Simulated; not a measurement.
# PBO4, a composed functional: a self-consistent calculation at fixed positions

Program: an electronic-structure code (development build), plane waves with its own PAW datasets. The cell is a known structure type with other elements put in, at an estimated volume, with no exact symmetry. It was generated, and needn't be a real material.

## Input

Lengths are in Å, energies in eV and positions fractional. Keys for the starting density, mixing and convergence are left out.

```yaml
crystal:
  lattice:
    - [0.07875013, 4.16804773, -0.01775556]
    - [4.1749113, 0.07875013, -0.02276492]
    - [2.14427725, 2.13700695, -3.2452]
  atoms:
    - { symbol: P, position: [0.002732, 0.011353, 0.982636] }
    - { symbol: B, position: [0.763192, 0.259063, 0.500702] }
    - { symbol: O, position: [0.388628, 0.282551, 0.743489] }
    - { symbol: O, position: [0.703297, 0.120556, 0.266947] }
    - { symbol: O, position: [0.858948, 0.000576, 0.728701] }
    - { symbol: O, position: [0.022701, 0.607776, 0.260814] }
kpoints:
  mp_grid: { grid: [5, 5, 6], shift: [0.5, 0.5, 0.0] }
magnetization:
  spin_polarized: false
scf:
  occupations: { method: cold, width: 0.0208 }
  lower_state_search: "off"
hamiltonian:
  pseudopotentials: { kind: paw }
  xc: { exchange: rpbe, correlation: lyp }
basis:
  ecutwfc: 420
```

## Result

- Free energy: -3198.6776 eV per cell, -533.1129 eV per atom (its zero depends on the PAW datasets)
- Energy extrapolated to zero smearing: -3198.6776 eV per cell
- Valence electrons: 32
- k-points at the start of the run: 76
- Spin: not polarised

Electrons near each atom are the smooth valence density's integral over a sphere (radii in Å: P 1.39, B 1.15, O 0.95). The spheres may overlap, only waves up to 11 Å⁻¹ are summed, and the values aren't ionic charges.

| Atom | Electrons |
|---|---|
| P 1 | 9.96 |
| B 2 | 6.20 |
| O 3 | 6.14 |
| O 4 | 6.05 |
| O 5 | 6.23 |
| O 6 | 6.14 |

Long-wave Fourier components of the smooth valence density, as its integral over the cell times exp(-iG·r), in electrons:

| h k l | d, Å | Re | Im |
|---|---|---|---|
| 0 1 1 | 3.520 | 5.85 | 5.91 |
| 1 0 1 | 3.512 | 4.76 | -6.15 |
| 0 1 0 | 3.486 | 5.50 | -6.63 |
| 1 0 0 | 3.486 | 4.83 | 5.96 |
| 0 0 1 | 3.225 | -1.16 | 0.16 |
| 1 1 1 | 3.005 | -0.04 | 0.67 |
| 1 -1 0 | 2.894 | -1.07 | 0.79 |
| 1 1 2 | 2.213 | 1.58 | -11.9 |
| 1 1 0 | 2.184 | 0.93 | 11.3 |
| 1 -1 -1 | 2.156 | 1.85 | -11.1 |
| 1 -1 1 | 2.152 | 0.62 | 10.4 |
| 0 2 1 | 2.086 | -6.99 | -0.24 |
| 2 0 1 | 2.083 | -7.95 | -0.94 |
| 0 1 2 | 1.919 | -1.97 | 2.06 |

This state isn't known to be the ground state.
